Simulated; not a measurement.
# K2Bi2O6, r2SCAN: a self-consistent calculation at fixed positions

Program: an electronic-structure code (development build), plane waves with its own PAW datasets. The cell is a known structure type with other elements put in, at an estimated volume. It was generated, and needn't be a real material.

## Input

Lengths are in Å, energies in eV and positions fractional. Keys for the starting density, mixing and convergence are left out.

```yaml
crystal:
  lattice:
    - [2.111386, -4.934546, 0.0]
    - [2.111386, -2.015564, -4.504142]
    - [4.710614, 4.934546, 0.0]
  atoms:
    - { symbol: K, position: [0.712, 0.644, 0.068] }
    - { symbol: K, position: [0.288, 0.356, 0.932] }
    - { symbol: Bi, position: [0.322, 0.839, 0.483] }
    - { symbol: Bi, position: [0.678, 0.161, 0.517] }
    - { symbol: O, position: [0.75, 0.77, 0.66] }
    - { symbol: O, position: [0.14, 0.09, 0.66] }
    - { symbol: O, position: [0.43, 0.48, 0.66] }
    - { symbol: O, position: [0.25, 0.23, 0.34] }
    - { symbol: O, position: [0.86, 0.91, 0.34] }
    - { symbol: O, position: [0.57, 0.52, 0.34] }
kpoints:
  mp_grid: { grid: [4, 4, 3], shift: [0.0, 0.0, 0.0] }
magnetization:
  spin_polarized: false
scf:
  occupations: { method: fermi_dirac, width: 0.1457 }
  lower_state_search: "off"
hamiltonian:
  pseudopotentials: { kind: paw }
  xc: r2scan
basis:
  ecutwfc: 500
```

## Result

- Free energy: -31312.4309 eV per cell, -3131.2431 eV per atom (its zero depends on the PAW datasets)
- Energy extrapolated to zero smearing: -31312.4307 eV per cell
- Valence electrons: 84
- k-points at the start of the run: 26
- Spin: not polarised

Electrons near each atom are the smooth valence density's integral over a sphere (radii in Å: K 1.40, Bi 1.40, O 0.95). The spheres may overlap, only waves up to 11 Å⁻¹ are summed, and the values aren't ionic charges.

| Atom | Electrons |
|---|---|
| K 1 | 7.93 |
| K 2 | 7.93 |
| Bi 3 | 13.62 |
| Bi 4 | 13.62 |
| O 5 | 5.80 |
| O 6 | 5.80 |
| O 7 | 5.80 |
| O 8 | 5.80 |
| O 9 | 5.80 |
| O 10 | 5.80 |

Long-wave Fourier components of the smooth valence density, as the integral over the cell of the density times exp(-iG·r), in electrons:

| h k l | d, Å | Re | Im |
|---|---|---|---|
| 0 0 1 | 6.078 | -29.2 | 0.00 |
| 0 1 0 | 4.504 | 2.65 | 0.00 |
| 1 0 -1 | 4.504 | 2.65 | 0.00 |
| 1 1 0 | 4.504 | 2.65 | 0.00 |
| 1 0 0 | 4.141 | -14.7 | 0.00 |
| 0 1 1 | 4.141 | -14.7 | 0.00 |
| 1 1 -1 | 4.141 | -14.7 | 0.00 |
| 1 1 1 | 3.255 | -17.2 | 0.00 |
| 0 1 -1 | 3.255 | -17.2 | 0.00 |
| 1 0 -2 | 3.255 | -17.2 | 0.00 |
| 0 0 2 | 3.039 | 10.3 | 0.00 |
| 1 0 1 | 2.869 | 9.39 | 0.00 |
| 1 1 -2 | 2.869 | 9.39 | 0.00 |
| 0 1 2 | 2.869 | 9.39 | 0.00 |

This state isn't known to be the ground state.
